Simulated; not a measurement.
# CuLaO2Rh3Lu3, PBE +U: a self-consistent calculation at fixed positions

Program: an electronic-structure code (development build), plane waves with its own PAW datasets. The cell is a stack of two films. It was generated, and needn't be a real material.

## Input

Lengths are in Å, energies in eV and positions fractional. Keys for the starting density, mixing and convergence are left out.

```yaml
crystal:
  lattice:
    - [3.628134, 0.006736, 0.000897]
    - [-0.010182, -5.478545, 0.004066]
    - [0.002611, -0.007831, 10.536079]
  atoms:
    - { symbol: Cu, position: [0.692699, 0.026817, 0.182546], spin: 1.0 }
    - { symbol: La, position: [0.194334, 0.530313, 0.172882], spin: 0.0 }
    - { symbol: O, position: [0.692685, 0.303486, 0.253064], spin: 0.0 }
    - { symbol: O, position: [0.696829, 0.745062, 0.106337], spin: 0.0 }
    - { symbol: Rh, position: [0.174535, 0.956953, 0.503975], spin: 1.0 }
    - { symbol: Rh, position: [0.200374, 0.453588, 0.686785], spin: 1.0 }
    - { symbol: Rh, position: [0.180704, 0.945399, 0.872513], spin: 1.0 }
    - { symbol: Lu, position: [0.685287, 0.440818, 0.50102], spin: 0.0 }
    - { symbol: Lu, position: [0.707476, 0.952728, 0.684363], spin: 0.0 }
    - { symbol: Lu, position: [0.704641, 0.441608, 0.869347], spin: 0.0 }
kpoints:
  mp_grid: { grid: [5, 4, 2], shift: [0.5, 0.5, 0.5] }
magnetization:
  spin_polarized: true
scf:
  occupations: { method: fermi_dirac, width: 0.0148 }
hamiltonian:
  pseudopotentials: { kind: paw }
  xc: pbe
  hubbard:
    projectors: all-electron-ortho-atomic
    sites:
      - { species: Cu, l: d, u_eff: 2.93 }
      - { species: Rh, l: d, u_eff: 1.85 }
basis:
  ecutwfc: 420
```

## Result

- Free energy: -77415.8552 eV per cell, -7741.5855 eV per atom (its zero depends on the PAW datasets)
- Energy extrapolated to zero smearing: -77415.8539 eV per cell
- Valence electrons: 168
- k-points at the start of the run: 20
- Spin: collinear, with every site's spin moment under 0.01 μB

Electrons near each atom are the smooth valence density's integral over a sphere (radii in Å: Cu 1.40, La 1.40, O 0.95, Rh 1.40, Lu 1.40). The spheres may overlap, only waves up to 11 Å⁻¹ are summed, and the values aren't ionic charges.

| Atom | Electrons |
|---|---|
| Cu 1 | 19.70 |
| La 2 | 8.42 |
| O 3 | 5.77 |
| O 4 | 5.75 |
| Rh 5 | 16.18 |
| Rh 6 | 16.40 |
| Rh 7 | 16.12 |
| Lu 8 | 22.86 |
| Lu 9 | 23.13 |
| Lu 10 | 22.89 |

Long-wave Fourier components of the smooth valence density, as its integral over the cell times exp(-iG·r), in electrons:

| h k l | d, Å | Re | Im |
|---|---|---|---|
| 0 0 1 | 10.536 | -11.8 | 31.8 |
| 0 1 0 | 5.479 | 1.85 | -5.76 |
| 0 0 2 | 5.268 | -10.8 | -15.6 |
| 0 1 1 | 4.864 | -0.51 | -0.72 |
| 0 1 -1 | 4.858 | 5.50 | 10.7 |
| 0 1 2 | 3.800 | -6.15 | -15.7 |
| 0 1 -2 | 3.795 | -22.7 | 20.9 |
| 1 0 0 | 3.628 | -10.1 | 38.7 |
| 0 0 3 | 3.512 | -47.1 | 16.2 |
| 1 0 1 | 3.431 | 5.26 | 7.71 |
| 1 0 -1 | 3.430 | -5.89 | -2.26 |
| 1 -1 0 | 3.030 | -5.92 | -13.1 |
| 1 1 0 | 3.020 | 18.9 | -1.23 |
| 1 0 2 | 2.989 | 11.9 | -4.24 |

This state isn't known to be the ground state.
